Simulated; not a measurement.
# Hf4Ga10, PBE: a self-consistent calculation at fixed positions

Program: an electronic-structure code (development build), plane waves with its own PAW datasets. The cell is a known structure type with other elements put in, then strained and with its atoms displaced. It was generated, and needn't be a real material.

## Input

Lengths are in Å, energies in eV and positions fractional. Keys for the starting density, mixing and convergence are left out.

```yaml
crystal:
  lattice:
    - [9.308942, 0.041488, 0.068917]
    - [0.041488, 9.592457, 0.258441]
    - [0.020695, 0.077607, 2.676007]
  atoms:
    - { symbol: Hf, position: [0.301537, 0.827507, 0.420094] }
    - { symbol: Hf, position: [0.163996, 0.351806, 0.518942] }
    - { symbol: Hf, position: [0.686361, 0.171002, 0.420807] }
    - { symbol: Hf, position: [0.823602, 0.686322, 0.501471] }
    - { symbol: Ga, position: [0.271757, 0.563363, 0.079537] }
    - { symbol: Ga, position: [0.452566, 0.304825, 0.974241] }
    - { symbol: Ga, position: [0.739895, 0.424124, 0.09197] }
    - { symbol: Ga, position: [0.564731, 0.718044, 0.884413] }
    - { symbol: Ga, position: [0.803511, 0.916606, 0.000207] }
    - { symbol: Ga, position: [0.938386, 0.191646, 0.029581] }
    - { symbol: Ga, position: [0.227856, 0.042439, 0.014259] }
    - { symbol: Ga, position: [0.064231, 0.780041, 0.051265] }
    - { symbol: Ga, position: [0.508735, 0.98956, 0.978878] }
    - { symbol: Ga, position: [0.99311, 0.500532, 0.956457] }
kpoints:
  mp_grid: { grid: [2, 2, 7], shift: [0.0, 0.5, 0.5] }
magnetization:
  spin_polarized: false
scf:
  occupations: { method: cold, width: 0.0353 }
  lower_state_search: "off"
hamiltonian:
  pseudopotentials: { kind: paw }
  xc: pbe
basis:
  ecutwfc: 420
```

## Result

- Free energy: -100714.8367 eV per cell, -7193.9169 eV per atom (its zero depends on the PAW datasets)
- Energy extrapolated to zero smearing: -100714.8367 eV per cell
- Valence electrons: 234
- k-points at the start of the run: 14
- Spin: not polarised

Electrons near each atom are the smooth valence density's integral over a sphere (radii in Å: Hf 1.40, Ga 1.40). The spheres may overlap, only waves up to 11 Å⁻¹ are summed, and the values aren't ionic charges.

| Atom | Electrons |
|---|---|
| Hf 1 | 24.59 |
| Hf 2 | 24.50 |
| Hf 3 | 24.44 |
| Hf 4 | 24.56 |
| Ga 5 | 12.35 |
| Ga 6 | 12.06 |
| Ga 7 | 12.23 |
| Ga 8 | 12.17 |
| Ga 9 | 12.34 |
| Ga 10 | 12.20 |
| Ga 11 | 12.30 |
| Ga 12 | 12.40 |
| Ga 13 | 12.33 |
| Ga 14 | 12.66 |

Long-wave Fourier components of the smooth valence density, as its integral over the cell times exp(-iG·r), in electrons:

| h k l | d, Å | Re | Im |
|---|---|---|---|
| 0 1 0 | 9.581 | -0.72 | 7.09 |
| 1 0 0 | 9.308 | 9.27 | 2.06 |
| 1 1 0 | 6.703 | -18.6 | 5.93 |
| 1 -1 0 | 6.649 | -29.2 | 1.15 |
| 0 2 0 | 4.790 | -31.8 | 10.9 |
| 2 0 0 | 4.654 | -42.3 | -1.21 |
| 1 2 0 | 4.274 | 41.7 | -11.5 |
| 1 -2 0 | 4.245 | -40.1 | -12.8 |
| 2 1 0 | 4.200 | -35.1 | -3.12 |
| 2 -1 0 | 4.173 | 29.8 | 9.92 |
| 2 2 0 | 3.352 | 1.01 | -2.71 |
| 2 -2 0 | 3.325 | -5.72 | 3.90 |
| 0 3 0 | 3.194 | -0.64 | -15.9 |
| 3 0 0 | 3.103 | -12.2 | 6.44 |

This state isn't known to be the ground state.
